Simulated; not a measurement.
# Sc5Pt4B6, PBE: a self-consistent calculation at fixed positions

Program: an electronic-structure code (development build), plane waves with its own PAW datasets. The cell is a known structure type with other elements put in, then strained and with its atoms displaced. It was generated, and needn't be a real material.

## Input

Lengths are in Å, energies in eV and positions fractional. Keys for the starting density, mixing and convergence are left out.

```yaml
crystal:
  lattice:
    - [-1.751197, 4.392127, 6.101658]
    - [3.587984, 0.011402, 0.017669]
    - [1.778321, 4.350839, -6.063779]
  atoms:
    - { symbol: Sc, position: [0.998956, 0.003006, 0.998157] }
    - { symbol: Sc, position: [0.265379, 0.264848, 0.733338] }
    - { symbol: Sc, position: [0.724479, 0.727655, 0.275332] }
    - { symbol: Sc, position: [0.653332, 0.489334, 0.676128] }
    - { symbol: Sc, position: [0.333993, 0.501685, 0.33421] }
    - { symbol: Pt, position: [0.444836, 0.178348, 0.090659] }
    - { symbol: Pt, position: [0.899673, 0.168856, 0.567196] }
    - { symbol: Pt, position: [0.557451, 0.819926, 0.888871] }
    - { symbol: Pt, position: [0.09714, 0.845793, 0.419621] }
    - { symbol: B, position: [0.732184, 0.351529, 0.019848] }
    - { symbol: B, position: [0.974968, 0.366528, 0.273053] }
    - { symbol: B, position: [0.260639, 0.630047, 0.970478] }
    - { symbol: B, position: [0.028896, 0.636763, 0.741132] }
    - { symbol: B, position: [0.412946, 0.9276, 0.588732] }
    - { symbol: B, position: [0.584851, 0.082486, 0.419131] }
kpoints:
  mp_grid: { grid: [3, 5, 3], shift: [0.0, 0.5, 0.0] }
magnetization:
  spin_polarized: false
scf:
  occupations: { method: fermi_dirac }
  lower_state_search: "off"
hamiltonian:
  pseudopotentials: { kind: paw }
  xc: pbe
basis:
  ecutwfc: 420
```

## Result

- Free energy: -61715.6920 eV per cell, -4114.3795 eV per atom (its zero depends on the PAW datasets)
- Energy extrapolated to zero smearing: -61715.5650 eV per cell
- Valence electrons: 145
- k-points at the start of the run: 23
- Spin: not polarised

Electrons near each atom are the smooth valence density's integral over a sphere (radii in Å: Sc 1.40, Pt 1.40, B 1.15). The spheres may overlap, only waves up to 11 Å⁻¹ are summed, and the values aren't ionic charges.

| Atom | Electrons |
|---|---|
| Sc 1 | 9.49 |
| Sc 2 | 10.07 |
| Sc 3 | 9.98 |
| Sc 4 | 9.96 |
| Sc 5 | 9.86 |
| Pt 6 | 17.39 |
| Pt 7 | 17.33 |
| Pt 8 | 17.49 |
| Pt 9 | 17.40 |
| B 10 | 2.79 |
| B 11 | 2.87 |
| B 12 | 2.80 |
| B 13 | 2.78 |
| B 14 | 2.96 |
| B 15 | 2.86 |

Long-wave Fourier components of the smooth valence density, as its integral over the cell times exp(-iG·r), in electrons:

| h k l | d, Å | Re | Im |
|---|---|---|---|
| 1 0 0 | 7.132 | -7.20 | -0.05 |
| 0 0 1 | 7.074 | -4.99 | 1.28 |
| 1 0 -1 | 6.091 | -22.2 | 1.97 |
| 1 0 1 | 4.371 | -33.0 | -2.88 |
| 2 0 -1 | 3.695 | 8.60 | -1.05 |
| 1 0 -2 | 3.671 | 4.24 | -0.70 |
| 2 0 0 | 3.566 | 15.5 | -1.61 |
| 0 0 2 | 3.537 | 8.93 | 4.06 |
| 0 1 0 | 3.451 | 13.1 | -1.33 |
| 1 -1 -1 | 3.433 | 14.6 | -1.16 |
| 0 1 1 | 3.326 | 13.4 | -0.37 |
| 1 -1 0 | 3.312 | 16.1 | 0.25 |
| 2 0 -2 | 3.046 | 2.68 | 4.97 |
| 1 1 0 | 2.935 | 4.88 | -0.69 |

This state isn't known to be the ground state.
